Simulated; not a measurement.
# KAs4O6Br, a composed functional +U: a self-consistent calculation at fixed positions

Program: an electronic-structure code (development build), plane waves with its own PAW datasets. The cell is strained, with displaced atoms. It was generated, and needn't be a real material.

## Input

Lengths are in Å, energies in eV and positions fractional. Keys for the starting density, mixing and convergence are left out.

```yaml
crystal:
  lattice:
    - [5.312529, 0.1697, 0.128642]
    - [-2.509299, 4.536155, -0.078915]
    - [0.219135, -0.028706, 8.89084]
  atoms:
    - { symbol: K, position: [0.00577, 0.993651, 0.509157] }
    - { symbol: As, position: [0.342615, 0.656456, 0.201462] }
    - { symbol: As, position: [0.659863, 0.314143, 0.198541] }
    - { symbol: As, position: [0.330803, 0.657673, 0.795056] }
    - { symbol: As, position: [0.665561, 0.346934, 0.795647] }
    - { symbol: O, position: [0.497026, 0.001333, 0.316744] }
    - { symbol: O, position: [0.488237, 0.484481, 0.31284] }
    - { symbol: O, position: [0.004662, 0.48634, 0.315537] }
    - { symbol: O, position: [0.988951, 0.485834, 0.683141] }
    - { symbol: O, position: [0.49327, 0.504096, 0.681401] }
    - { symbol: O, position: [0.495896, 0.005517, 0.69167] }
    - { symbol: Br, position: [0.018997, 0.008186, 0.997774] }
kpoints:
  mp_grid: { grid: [4, 4, 2], shift: [0.5, 0.5, 0.0] }
magnetization:
  spin_polarized: false
scf:
  occupations: { method: gaussian, width: 0.0351 }
  lower_state_search: "off"
hamiltonian:
  pseudopotentials: { kind: paw }
  xc: { exchange: { pbe: 0.72, rpw86: 0.28 }, correlation: lda }
  hubbard:
    projectors: all-electron-ortho-atomic
    sites: [{ species: As, l: p, u_eff: 6.42 }]
basis:
  ecutwfc: 420
```

## Result

- Free energy: -27449.5144 eV per cell, -2287.4595 eV per atom (its zero depends on the PAW datasets)
- Energy extrapolated to zero smearing: -27449.5144 eV per cell
- Valence electrons: 112
- k-points at the start of the run: 16
- Spin: not polarised

Electrons near each atom are the smooth valence density's integral over a sphere (radii in Å: K 1.40, As 1.40, O 0.95, Br 1.40). The spheres may overlap, only waves up to 11 Å⁻¹ are summed, and the values aren't ionic charges.

| Atom | Electrons |
|---|---|
| K 1 | 7.79 |
| As 2 | 14.81 |
| As 3 | 14.74 |
| As 4 | 14.95 |
| As 5 | 14.92 |
| O 6 | 5.79 |
| O 7 | 5.85 |
| O 8 | 5.71 |
| O 9 | 5.78 |
| O 10 | 5.90 |
| O 11 | 5.80 |
| Br 12 | 6.14 |

Eigenvalues of the Hubbard occupation matrices (for one spin):

- As 2 4p: 0.27 0.28 0.48
- As 3 4p: 0.27 0.28 0.47
- As 4 4p: 0.27 0.28 0.47
- As 5 4p: 0.27 0.28 0.48

Long-wave Fourier components of the smooth valence density, as its integral over the cell times exp(-iG·r), in electrons:

| h k l | d, Å | Re | Im |
|---|---|---|---|
| 0 0 1 | 8.883 | 0.78 | 0.79 |
| 1 0 0 | 4.728 | -24.4 | -1.55 |
| 0 1 0 | 4.614 | -24.1 | -2.42 |
| 1 -1 0 | 4.474 | -21.3 | 0.53 |
| 0 0 2 | 4.441 | -49.4 | -1.65 |
| 1 0 1 | 4.244 | -5.56 | 1.41 |
| 0 1 -1 | 4.109 | -3.06 | 1.05 |
| 1 0 -1 | 4.107 | -4.77 | -1.16 |
| 0 1 1 | 4.080 | -6.15 | -1.74 |
| 1 -1 1 | 4.071 | -2.61 | 0.96 |
| 1 -1 -1 | 3.924 | -5.78 | -0.90 |
| 1 0 2 | 3.303 | 34.1 | 0.46 |
| 1 -1 2 | 3.227 | 31.1 | -1.82 |
| 0 1 -2 | 3.214 | 32.5 | 1.80 |

This state isn't known to be the ground state.
